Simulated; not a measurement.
# Ce4Rh4Sb4, PBE: a self-consistent calculation at fixed positions

Program: an electronic-structure code (development build), plane waves with its own PAW datasets. The cell is strained, with displaced atoms. It was generated, and needn't be a real material.

## Input

Lengths are in Å, energies in eV and positions fractional. Keys for the starting density, mixing and convergence are left out.

```yaml
crystal:
  lattice:
    - [7.520896, 0.019519, 0.014042]
    - [0.012155, 4.636811, -0.013849]
    - [0.014878, -0.023565, 7.866044]
  atoms:
    - { symbol: Ce, position: [0.004285, 0.19459, 0.712941] }
    - { symbol: Ce, position: [0.485098, 0.718087, 0.207998] }
    - { symbol: Ce, position: [0.483738, 0.246223, 0.781609] }
    - { symbol: Ce, position: [0.982422, 0.760706, 0.306896] }
    - { symbol: Rh, position: [0.293999, 0.215387, 0.41176] }
    - { symbol: Rh, position: [0.199189, 0.792317, 0.954135] }
    - { symbol: Rh, position: [0.782584, 0.311027, 0.096533] }
    - { symbol: Rh, position: [0.702642, 0.770484, 0.592365] }
    - { symbol: Sb, position: [0.19953, 0.223881, 0.080425] }
    - { symbol: Sb, position: [0.341238, 0.771562, 0.583305] }
    - { symbol: Sb, position: [0.682759, 0.306004, 0.406202] }
    - { symbol: Sb, position: [0.826213, 0.731807, 0.91143] }
kpoints:
  mp_grid: { grid: [3, 4, 3], shift: [0.5, 0.0, 0.0] }
magnetization:
  spin_polarized: false
scf:
  occupations: { method: fermi_dirac }
  lower_state_search: "off"
hamiltonian:
  pseudopotentials: { kind: paw }
  xc: pbe
basis:
  ecutwfc: 420
```

## Result

- Free energy: -77860.6402 eV per cell, -6488.3867 eV per atom (its zero depends on the PAW datasets)
- Energy extrapolated to zero smearing: -77860.2997 eV per cell
- Valence electrons: 176
- k-points at the start of the run: 19
- Spin: not polarised

Electrons near each atom are the smooth valence density's integral over a sphere (radii in Å: Ce 1.40, Rh 1.40, Sb 1.40). The spheres may overlap, only waves up to 11 Å⁻¹ are summed, and the values aren't ionic charges.

| Atom | Electrons |
|---|---|
| Ce 1 | 9.35 |
| Ce 2 | 9.40 |
| Ce 3 | 9.38 |
| Ce 4 | 9.32 |
| Rh 5 | 16.33 |
| Rh 6 | 16.55 |
| Rh 7 | 16.36 |
| Rh 8 | 16.34 |
| Sb 9 | 13.56 |
| Sb 10 | 13.39 |
| Sb 11 | 13.38 |
| Sb 12 | 13.35 |

Long-wave Fourier components of the smooth valence density, as its integral over the cell times exp(-iG·r), in electrons:

| h k l | d, Å | Re | Im |
|---|---|---|---|
| 0 0 1 | 7.866 | 0.60 | -3.84 |
| 1 0 0 | 7.521 | -3.21 | -0.63 |
| 1 0 1 | 5.446 | 21.5 | -3.10 |
| 1 0 -1 | 5.426 | 25.1 | -3.53 |
| 0 1 0 | 4.637 | 3.21 | 1.74 |
| 0 1 -1 | 4.005 | 17.6 | -7.28 |
| 0 1 1 | 3.984 | -24.0 | 8.44 |
| 1 1 0 | 3.956 | 0.29 | -14.9 |
| 1 -1 0 | 3.938 | 6.68 | -18.1 |
| 0 0 2 | 3.933 | 23.4 | -3.64 |
| 2 0 0 | 3.760 | -43.8 | 4.74 |
| 1 1 -1 | 3.539 | 12.8 | 4.39 |
| 1 -1 1 | 3.531 | -15.6 | -3.37 |
| 1 1 1 | 3.530 | 6.19 | -6.12 |

This state isn't known to be the ground state.
